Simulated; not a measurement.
# F12Cs4Cu2, PBE: a self-consistent calculation at fixed positions

Program: an electronic-structure code (development build), plane waves with its own PAW datasets. The cell is a slab in vacuum. It was generated, and needn't be a real material.

## Input

Lengths are in Å, energies in eV and positions fractional. Keys for the starting density, mixing and convergence are left out.

```yaml
crystal:
  lattice:
    - [6.555394, 0.0, 0.0]
    - [-3.428655, -5.631292, 0.0]
    - [0.0, 0.0, 24.14775408]
  atoms:
    - { symbol: F, position: [0.024091, 0.967441, 0.43476132] }
    - { symbol: F, position: [0.344029, 0.645743, 0.64804619] }
    - { symbol: F, position: [0.295315, 0.699331, 0.35095882] }
    - { symbol: F, position: [0.6195, 0.384191, 0.56222058] }
    - { symbol: F, position: [0.420062, 0.96798, 0.4350082] }
    - { symbol: F, position: [0.740365, 0.646166, 0.64628239] }
    - { symbol: F, position: [0.03312, 0.58035, 0.43470996] }
    - { symbol: F, position: [0.35434, 0.255326, 0.64529072] }
    - { symbol: F, position: [0.898648, 0.702758, 0.35043192] }
    - { symbol: F, position: [0.225168, 0.377011, 0.56421221] }
    - { symbol: F, position: [0.296145, 0.099082, 0.35027037] }
    - { symbol: F, position: [0.625735, 0.779771, 0.56072603] }
    - { symbol: Cs, position: [0.835475, 0.173034, 0.34133704] }
    - { symbol: Cs, position: [0.153653, 0.844718, 0.55082837] }
    - { symbol: Cs, position: [0.490363, 0.506514, 0.44501771] }
    - { symbol: Cs, position: [0.82526, 0.191755, 0.65866297] }
    - { symbol: Cu, position: [0.162415, 0.838728, 0.39279794] }
    - { symbol: Cu, position: [0.489582, 0.51692, 0.60326603] }
kpoints:
  mp_grid: { grid: [3, 3, 1], shift: [0.5, 0.0, 0.0] }
magnetization:
  spin_polarized: false
scf:
  occupations: { method: fermi_dirac }
hamiltonian:
  pseudopotentials: { kind: paw }
  xc: pbe
basis:
  ecutwfc: 420
efield:
  axis: 3
  dipole_correction: true
```

## Result

- Free energy: -45635.4441 eV per cell, -2535.3025 eV per atom (its zero depends on the PAW datasets)
- Energy extrapolated to zero smearing: -45635.2334 eV per cell
- Valence electrons: 158
- k-points at the start of the run: 5
- Spin: not polarised

Electrons near each atom are the smooth valence density's integral over a sphere (radii in Å: F 0.96, Cs 1.40, Cu 1.40). The spheres may overlap, only waves up to 11 Å⁻¹ are summed, and the values aren't ionic charges.

| Atom | Electrons |
|---|---|
| F 1 | 6.66 |
| F 2 | 6.63 |
| F 3 | 6.64 |
| F 4 | 6.67 |
| F 5 | 6.68 |
| F 6 | 6.68 |
| F 7 | 6.68 |
| F 8 | 6.66 |
| F 9 | 6.65 |
| F 10 | 6.68 |
| F 11 | 6.66 |
| F 12 | 6.66 |
| Cs 13 | 6.67 |
| Cs 14 | 6.68 |
| Cs 15 | 6.68 |
| Cs 16 | 6.67 |
| Cu 17 | 20.76 |
| Cu 18 | 20.86 |

Long-wave Fourier components of the smooth valence density, as its integral over the cell times exp(-iG·r), in electrons:

| h k l | d, Å | Re | Im |
|---|---|---|---|
| 0 0 1 | 24.148 | -120 | -1.16 |
| 0 0 2 | 12.074 | 32.5 | 0.85 |
| 0 0 3 | 8.049 | 44.9 | 0.89 |
| 0 0 4 | 6.037 | -70.8 | -2.60 |
| 1 -1 0 | 5.731 | 15.2 | -19.6 |
| 0 1 0 | 5.631 | -13.8 | 26.5 |
| 1 0 0 | 5.599 | -12.6 | -26.1 |
| 1 -1 1 | 5.576 | -32.3 | 41.7 |
| 1 -1 -1 | 5.576 | 5.45 | -7.92 |
| 0 1 1 | 5.484 | 25.5 | -49.3 |
| 0 1 -1 | 5.484 | -2.35 | 4.74 |
| 1 0 1 | 5.455 | -2.87 | -4.93 |
| 1 0 -1 | 5.455 | 24.9 | 48.4 |
| 1 -1 2 | 5.178 | 35.5 | -45.9 |

This state isn't known to be the ground state.
